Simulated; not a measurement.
# Hg2Cs4Se4, r2SCAN0: a self-consistent calculation at fixed positions

Program: an electronic-structure code (development build), plane waves with its own PAW datasets. The cell is strained, with displaced atoms. It was generated, and needn't be a real material.

## Input

Lengths are in Å, energies in eV and positions fractional. Keys for the starting density, mixing and convergence are left out.

```yaml
crystal:
  lattice:
    - [8.226576, 0.007138, 0.070275]
    - [0.009009, 10.280842, 0.107225]
    - [0.04045, 0.048901, 4.741511]
  atoms:
    - { symbol: Hg, position: [0.494861, 0.488242, 0.027973] }
    - { symbol: Hg, position: [0.981126, 0.983842, 0.983372] }
    - { symbol: Cs, position: [0.412776, 0.789589, 0.551374] }
    - { symbol: Cs, position: [0.609489, 0.136004, 0.516183] }
    - { symbol: Cs, position: [0.885456, 0.679889, 0.550118] }
    - { symbol: Cs, position: [0.110161, 0.335582, 0.506282] }
    - { symbol: Se, position: [0.221037, 0.61424, 0.009531] }
    - { symbol: Se, position: [0.771705, 0.394696, 0.990984] }
    - { symbol: Se, position: [0.746109, 0.912755, 0.98563] }
    - { symbol: Se, position: [0.260268, 0.077781, 0.936693] }
kpoints:
  mp_grid: { grid: [1, 1, 2], shift: [0, 0, 0] }
magnetization:
  spin_polarized: false
scf:
  occupations: { method: fermi_dirac }
hamiltonian:
  pseudopotentials: { kind: paw }
  xc: r2scan0
basis:
  ecutwfc: 500
```

## Result

The hybrid ran on the mesh above. Its free energy and density were then corrected to a 3×2×4 mesh, by adding the change that an r2SCAN run showed between the two meshes.

- Free energy: -72313.4983 eV per cell, -7231.3498 eV per atom (its zero depends on the PAW datasets)
- Valence electrons: 140
- k-points at the start of the run: 2
- Spin: not polarised

Electrons near each atom are the smooth valence density's integral over a sphere (radii in Å: Hg 1.40, Cs 1.40, Se 1.40). The spheres may overlap, only waves up to 11 Å⁻¹ are summed, and the values aren't ionic charges.

| Atom | Electrons |
|---|---|
| Hg 1 | 18.59 |
| Hg 2 | 19.01 |
| Cs 3 | 6.71 |
| Cs 4 | 6.69 |
| Cs 5 | 6.70 |
| Cs 6 | 6.69 |
| Se 7 | 15.00 |
| Se 8 | 15.00 |
| Se 9 | 15.67 |
| Se 10 | 15.03 |

Long-wave Fourier components of the smooth valence density, as its integral over the cell times exp(-iG·r), in electrons:

| h k l | d, Å | Re | Im |
|---|---|---|---|
| 0 1 0 | 10.279 | 2.73 | 4.05 |
| 1 0 0 | 8.226 | 2.57 | 2.66 |
| 1 1 0 | 6.427 | 23.3 | 6.19 |
| 1 -1 0 | 6.418 | 18.1 | 1.50 |
| 0 2 0 | 5.140 | 40.0 | 3.92 |
| 0 0 1 | 4.740 | 64.2 | 9.53 |
| 1 2 0 | 4.362 | -39.0 | 5.61 |
| 1 -2 0 | 4.356 | 39.0 | -0.25 |
| 0 1 1 | 4.339 | 1.90 | 11.2 |
| 0 1 -1 | 4.271 | 1.90 | -8.50 |
| 1 0 1 | 4.138 | 5.18 | 5.20 |
| 2 0 0 | 4.113 | -16.2 | 4.05 |
| 1 0 -1 | 4.077 | 1.76 | -1.69 |
| 1 1 1 | 3.864 | 40.5 | -0.49 |

This state isn't known to be the ground state.
